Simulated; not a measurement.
# Ir4As2, a composed functional: a self-consistent calculation at fixed positions

Program: an electronic-structure code (development build), plane waves with its own PAW datasets. The cell is a known structure type with other elements put in, at an estimated volume. It was generated, and needn't be a real material.

## Input

Lengths are in Å, energies in eV and positions fractional. Keys for the starting density, mixing and convergence are left out.

```yaml
crystal:
  lattice:
    - [0.0, 3.609331, 3.609331]
    - [3.609331, 0.0, 3.609331]
    - [3.609331, 3.609331, 0.0]
  atoms:
    - { symbol: Ir, position: [0.625, 0.625, 0.625] }
    - { symbol: Ir, position: [0.125, 0.625, 0.625] }
    - { symbol: Ir, position: [0.625, 0.625, 0.125] }
    - { symbol: Ir, position: [0.625, 0.125, 0.625] }
    - { symbol: As, position: [0.0, 0.0, 0.0] }
    - { symbol: As, position: [0.25, 0.25, 0.25] }
kpoints:
  mp_grid: { grid: [4, 4, 4], shift: [0.0, 0.0, 0.0] }
magnetization:
  spin_polarized: false
scf:
  occupations: { method: gaussian, width: 0.0387 }
  lower_state_search: "off"
hamiltonian:
  pseudopotentials: { kind: paw }
  xc: { exchange: r2scan, correlation: pbesol }
basis:
  ecutwfc: 500
```

## Result

- Free energy: -57582.6395 eV per cell, -9597.1066 eV per atom (its zero depends on the PAW datasets)
- Energy extrapolated to zero smearing: -57582.6375 eV per cell
- Valence electrons: 98
- k-points at the start of the run: 8
- Spin: not polarised

Electrons near each atom are the smooth valence density's integral over a sphere (radii in Å: Ir 1.40, As 1.40). The spheres may overlap, only waves up to 11 Å⁻¹ are summed, and the values aren't ionic charges.

| Atom | Electrons |
|---|---|
| Ir 1 | 16.36 |
| Ir 2 | 16.36 |
| Ir 3 | 16.36 |
| Ir 4 | 16.36 |
| As 5 | 13.80 |
| As 6 | 13.80 |

Long-wave Fourier components of the smooth valence density, as its integral over the cell times exp(-iG·r), in electrons:

| h k l | d, Å | Re | Im |
|---|---|---|---|
| 0 0 1 | 4.168 | -6.14 | 6.14 |
| 0 1 0 | 4.168 | -6.14 | 6.14 |
| 1 0 0 | 4.168 | -6.14 | 6.14 |
| 1 1 1 | 4.168 | -6.14 | -6.14 |
| 1 -1 0 | 2.552 | 17.6 | 0.00 |
| 0 1 -1 | 2.552 | 17.6 | 0.00 |
| 1 0 -1 | 2.552 | 17.6 | 0.00 |
| 1 2 1 | 2.552 | 17.6 | 0.00 |
| 2 1 1 | 2.552 | 17.6 | 0.00 |
| 1 1 2 | 2.552 | 17.6 | 0.00 |
| 1 -1 1 | 2.176 | 17.1 | -17.1 |
| 1 -1 -1 | 2.176 | 17.1 | 17.1 |
| 2 2 1 | 2.176 | 17.1 | -17.1 |
| 0 1 2 | 2.176 | 17.1 | 17.1 |

This state isn't known to be the ground state.
